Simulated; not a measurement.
# Rh4As4, a composed functional: a self-consistent calculation at fixed positions

Program: an electronic-structure code (development build), plane waves with its own PAW datasets. The cell matches entry 9017395 of the Crystallography Open Database, at 1.008 times its volume per atom.

## Input

Lengths are in Å, energies in eV and positions fractional. Keys for the starting density, mixing and convergence are left out.

```yaml
crystal:
  lattice:
    - [5.63515563, 0.0, 0.0]
    - [0.0, 3.5896543, 0.0]
    - [0.0, 0.0, 6.01618038]
  atoms:
    - { symbol: Rh, position: [0.05, 0.25, 0.21] }
    - { symbol: Rh, position: [0.45, 0.75, 0.71] }
    - { symbol: Rh, position: [0.55, 0.25, 0.29] }
    - { symbol: Rh, position: [0.95, 0.75, 0.79] }
    - { symbol: As, position: [0.21, 0.25, 0.58] }
    - { symbol: As, position: [0.29, 0.75, 0.08] }
    - { symbol: As, position: [0.71, 0.25, 0.92] }
    - { symbol: As, position: [0.79, 0.75, 0.42] }
kpoints:
  mp_grid: { grid: [3, 5, 3], shift: [0.5, 0.0, 0.0] }
magnetization:
  spin_polarized: false
scf:
  occupations: { method: fermi_dirac, width: 0.039 }
  lower_state_search: "off"
hamiltonian:
  pseudopotentials: { kind: paw }
  xc:
    exchange: { pbe: { weight: 1.0, kappa: 0.502, mu: 0.1429 } }
    correlation: pbesol
basis:
  ecutwfc: 420
```

## Result

- Free energy: -44684.8106 eV per cell, -5585.6013 eV per atom (its zero depends on the PAW datasets)
- Energy extrapolated to zero smearing: -44684.7933 eV per cell
- Valence electrons: 128
- k-points at the start of the run: 12
- Spin: not polarised

Electrons near each atom are the smooth valence density's integral over a sphere (radii in Å: Rh 1.40, As 1.40). The spheres may overlap, only waves up to 11 Å⁻¹ are summed, and the values aren't ionic charges.

| Atom | Electrons |
|---|---|
| Rh 1 | 16.62 |
| Rh 2 | 16.62 |
| Rh 3 | 16.62 |
| Rh 4 | 16.62 |
| As 5 | 14.48 |
| As 6 | 14.48 |
| As 7 | 14.48 |
| As 8 | 14.48 |

Long-wave Fourier components of the smooth valence density, as its integral over the cell times exp(-iG·r), in electrons:

| h k l | d, Å | Re | Im |
|---|---|---|---|
| 1 0 1 | 4.113 | 2.08 | 0.00 |
| 1 0 -1 | 4.113 | 2.08 | 0.00 |
| 0 1 1 | 3.083 | -22.7 | 0.00 |
| 0 1 -1 | 3.083 | 22.7 | 0.00 |
| 0 0 2 | 3.008 | -16.1 | 0.00 |
| 2 0 0 | 2.818 | -0.84 | 0.00 |
| 1 1 1 | 2.704 | 28.6 | 0.00 |
| 1 1 -1 | 2.704 | 28.6 | 0.00 |
| 1 -1 1 | 2.704 | -28.6 | 0.00 |
| 1 -1 -1 | 2.704 | -28.6 | 0.00 |
| 1 0 2 | 2.654 | -35.7 | 0.00 |
| 1 0 -2 | 2.654 | 35.7 | 0.00 |
| 2 0 1 | 2.552 | -12.9 | 0.00 |
| 2 0 -1 | 2.552 | 12.9 | 0.00 |

This state isn't known to be the ground state.
